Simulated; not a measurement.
# Ag3Ca3As3, r2SCAN with spin-orbit coupling: a self-consistent calculation at fixed positions

Program: an electronic-structure code (development build), plane waves with its own PAW datasets. The cell matches entry 7209305 of the Crystallography Open Database, at 0.986 times its volume per atom.

## Input

Lengths are in Å, energies in eV and positions fractional. Keys for the starting density, mixing and convergence are left out.

```yaml
crystal:
  lattice:
    - [7.170219, 0.0, 0.0]
    - [-3.585109, 6.209595, 0.0]
    - [0.0, 0.0, 4.249977]
  atoms:
    - { symbol: Ag, position: [0.2492, 0.0, 0.0] }
    - { symbol: Ag, position: [0.7508, 0.7508, 0.0] }
    - { symbol: Ag, position: [0.0, 0.2492, 0.0] }
    - { symbol: Ca, position: [0.5854, 0.0, 0.5] }
    - { symbol: Ca, position: [0.4146, 0.4146, 0.5] }
    - { symbol: Ca, position: [0.0, 0.5854, 0.5] }
    - { symbol: As, position: [0.3333, 0.6667, 0.0] }
    - { symbol: As, position: [0.6667, 0.3333, 0.0] }
    - { symbol: As, position: [0.0, 0.0, 0.5] }
kpoints:
  mp_grid: { grid: [3, 3, 4], shift: [0.0, 0.0, 0.5] }
magnetization:
  noncollinear: true
  spin_orbit: true
scf:
  occupations: { method: fermi_dirac, width: 0.1343 }
hamiltonian:
  pseudopotentials: { kind: paw_fr }
  xc: r2scan
basis:
  ecutwfc: 500
```

## Result

- Free energy: -42844.9480 eV per cell, -4760.5498 eV per atom (its zero depends on the PAW datasets)
- Energy extrapolated to zero smearing: -42844.9462 eV per cell
- Valence electrons: 132
- k-points at the start of the run: 8
- Spin: spinor wavefunctions, with every site's spin moment under 0.01 μB

Electrons near each atom are the smooth valence density's integral over a sphere (radii in Å: Ag 1.40, Ca 1.40, As 1.40). The spheres may overlap, only waves up to 11 Å⁻¹ are summed, and the values aren't ionic charges.

| Atom | Electrons |
|---|---|
| Ag 1 | 18.10 |
| Ag 2 | 18.10 |
| Ag 3 | 18.10 |
| Ca 4 | 8.46 |
| Ca 5 | 8.46 |
| Ca 6 | 8.46 |
| As 7 | 14.22 |
| As 8 | 14.22 |
| As 9 | 14.18 |

Long-wave Fourier components of the smooth valence density, as its integral over the cell times exp(-iG·r), in electrons:

| h k l | d, Å | Re | Im |
|---|---|---|---|
| 0 1 0 | 6.210 | 11.2 | 0.00 |
| 1 0 0 | 6.210 | 11.2 | 0.00 |
| 1 -1 0 | 6.210 | 11.2 | 0.00 |
| 0 0 1 | 4.250 | 36.8 | 0.00 |
| 1 1 0 | 3.585 | 11.9 | -16.0 |
| 1 -2 0 | 3.585 | 11.9 | -16.0 |
| 2 -1 0 | 3.585 | 11.9 | 16.0 |
| 0 1 1 | 3.507 | -3.62 | 0.00 |
| 0 1 -1 | 3.507 | -3.62 | 0.00 |
| 1 0 1 | 3.507 | -3.62 | 0.00 |
| 1 0 -1 | 3.507 | -3.62 | 0.00 |
| 1 -1 1 | 3.507 | -3.64 | 0.00 |
| 1 -1 -1 | 3.507 | -3.64 | 0.00 |
| 0 2 0 | 3.105 | -1.84 | 0.00 |

This state isn't known to be the ground state.
